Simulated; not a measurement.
# As4Mn4, PBE +U: a self-consistent calculation at fixed positions

Program: an electronic-structure code (development build), plane waves with its own PAW datasets. The cell matches entry 2310698 of the Crystallography Open Database, at 1.042 times its volume per atom.

## Input

Lengths are in Å, energies in eV and positions fractional. Keys for the starting density, mixing and convergence are left out.

```yaml
crystal:
  lattice:
    - [5.79953371, 0.0, 0.0]
    - [0.0, 3.72711293, 0.0]
    - [0.0, 0.0, 6.46769678]
  atoms:
    - { symbol: As, position: [0.2745, 0.25, 0.0816], spin: 0.6 }
    - { symbol: As, position: [0.2255, 0.75, 0.5816], spin: 0.6 }
    - { symbol: As, position: [0.7745, 0.25, 0.4184], spin: 0.6 }
    - { symbol: As, position: [0.7255, 0.75, 0.9184], spin: 0.6 }
    - { symbol: Mn, position: [0.995, 0.25, 0.2229], spin: -0.22 }
    - { symbol: Mn, position: [0.505, 0.75, 0.7229], spin: 0.22 }
    - { symbol: Mn, position: [0.495, 0.25, 0.2771], spin: -0.22 }
    - { symbol: Mn, position: [0.005, 0.75, 0.7771], spin: 0.22 }
kpoints:
  mp_grid: { grid: [3, 5, 3], shift: [0.0, 0.5, 0.5] }
magnetization:
  spin_polarized: true
scf:
  occupations: { method: fermi_dirac }
  lower_state_search: "off"
hamiltonian:
  pseudopotentials: { kind: paw }
  xc: pbe
  hubbard:
    projectors: all-electron-ortho-atomic
    sites: [{ species: Mn, l: d, u_eff: 5.63 }]
basis:
  ecutwfc: 420
```

## Result

- Free energy: -34981.0330 eV per cell, -4372.6291 eV per atom (its zero depends on the PAW datasets)
- Valence electrons: 120
- Spin: collinear
- Total spin moment of the cell: about 0.0 μB

Electrons near each atom are the smooth valence density's integral over a sphere (radii in Å: As 1.40, Mn 1.40). The spheres may overlap, only waves up to 11 Å⁻¹ are summed, and the values aren't ionic charges. The spin moments are the program's own, from other spheres that don't overlap.

| Atom | Electrons | Spin moment, μB |
|---|---|---|
| As 1 | 16.02 | 0.07 |
| As 2 | 16.02 | -0.07 |
| As 3 | 16.02 | 0.07 |
| As 4 | 16.02 | -0.07 |
| Mn 5 | 16.23 | -2.67 |
| Mn 6 | 16.23 | 2.68 |
| Mn 7 | 16.23 | -2.67 |
| Mn 8 | 16.23 | 2.68 |

Long-wave Fourier components of the smooth valence density, as its integral over the cell times exp(-iG·r), in electrons:

| h k l | d, Å | Re | Im |
|---|---|---|---|
| 1 0 1 | 4.318 | 1.83 | 0.00 |
| 1 0 -1 | 4.318 | 1.83 | 0.00 |
| 0 0 2 | 3.234 | -19.3 | 0.00 |
| 0 1 1 | 3.229 | -63.9 | 0.00 |
| 0 1 -1 | 3.229 | 63.9 | 0.00 |
| 2 0 0 | 2.900 | 3.05 | 0.00 |
| 1 0 2 | 2.824 | -32.5 | 0.00 |
| 1 0 -2 | 2.824 | 32.5 | 0.00 |
| 1 1 1 | 2.821 | -33.1 | 0.00 |
| 1 1 -1 | 2.821 | -33.1 | 0.00 |
| 1 -1 1 | 2.821 | 33.1 | 0.00 |
| 1 -1 -1 | 2.821 | 33.1 | 0.00 |
| 2 0 1 | 2.646 | 7.90 | 0.00 |
| 2 0 -1 | 2.646 | -7.90 | 0.00 |

This state isn't known to be the ground state.
